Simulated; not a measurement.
# Fe2P2, PBEsol +U: a self-consistent calculation at fixed positions

Program: an electronic-structure code (development build), plane waves with its own PAW datasets. The cell is a known structure type with other elements put in, at an estimated volume. It was generated, and needn't be a real material.

## Input

Lengths are in Å, energies in eV and positions fractional. Keys for the starting density, mixing and convergence are left out.

```yaml
crystal:
  lattice:
    - [5.13880715, 2.56940358, 2.56940358]
    - [2.56940358, 5.13880715, 2.56940358]
    - [2.56940358, 2.56940358, 5.13880715]
  symmetry: { detect: false, time_reversal: true }
  atoms:
    - { symbol: Fe, position: [0.0, 0.0, 0.0], spin: 5.0 }
    - { symbol: Fe, position: [0.5, 0.5, 0.5], spin: 5.0 }
    - { symbol: P, position: [0.25, 0.25, 0.25] }
    - { symbol: P, position: [0.75, 0.75, 0.75] }
kpoints:
  mp_grid: { grid: [6, 6, 6], shift: [0.5, 0.5, 0.5] }
magnetization:
  spin_polarized: true
scf:
  occupations: { method: fermi_dirac }
hamiltonian:
  pseudopotentials: { kind: paw }
  xc: pbesol
  hubbard:
    projectors: all-electron-ortho-atomic
    sites: [{ species: Fe, l: d, u_eff: 6.55 }]
basis:
  ecutwfc: 420
```

## Result

- Free energy: -10371.2848 eV per cell, -2592.8212 eV per atom (its zero depends on the PAW datasets)
- Energy extrapolated to zero smearing: -10371.2620 eV per cell
- Valence electrons: 42
- k-points at the start of the run: 108
- Spin: collinear
- Total spin moment of the cell: about 6.3 μB

Electrons near each atom are the smooth valence density's integral over a sphere (radii in Å: Fe 1.40, P 1.39). The spheres may overlap, only waves up to 11 Å⁻¹ are summed, and the values aren't ionic charges. The spin moments are the program's own, from other spheres that don't overlap.

| Atom | Electrons | Spin moment, μB |
|---|---|---|
| Fe 1 | 15.19 | 3.43 |
| Fe 2 | 15.19 | 3.43 |
| P 3 | 4.50 | -0.31 |
| P 4 | 4.50 | -0.31 |

Long-wave Fourier components of the smooth valence density, as its integral over the cell times exp(-iG·r), in electrons:

| h k l | d, Å | Re | Im |
|---|---|---|---|
| 0 1 0 | 3.099 | -0.06 | 0.00 |
| 0 0 1 | 3.099 | 0.08 | 0.00 |
| 1 0 0 | 3.099 | 0.02 | 0.00 |
| 2 2 2 | 2.967 | 19.0 | 0.00 |
| 0 1 1 | 2.967 | 19.0 | 0.00 |
| 1 0 1 | 2.967 | 19.0 | 0.00 |
| 1 1 0 | 2.967 | 19.0 | 0.00 |
| 1 2 1 | 2.569 | 22.8 | 0.00 |
| 1 1 2 | 2.569 | 22.8 | 0.00 |
| 2 1 1 | 2.569 | 22.6 | 0.00 |
| 2 2 1 | 2.358 | -0.04 | 0.00 |
| 3 3 3 | 1.978 | -0.05 | 0.00 |
| 2 2 3 | 1.978 | 0.18 | 0.00 |
| 2 3 2 | 1.978 | -0.25 | 0.00 |

This state isn't known to be the ground state.
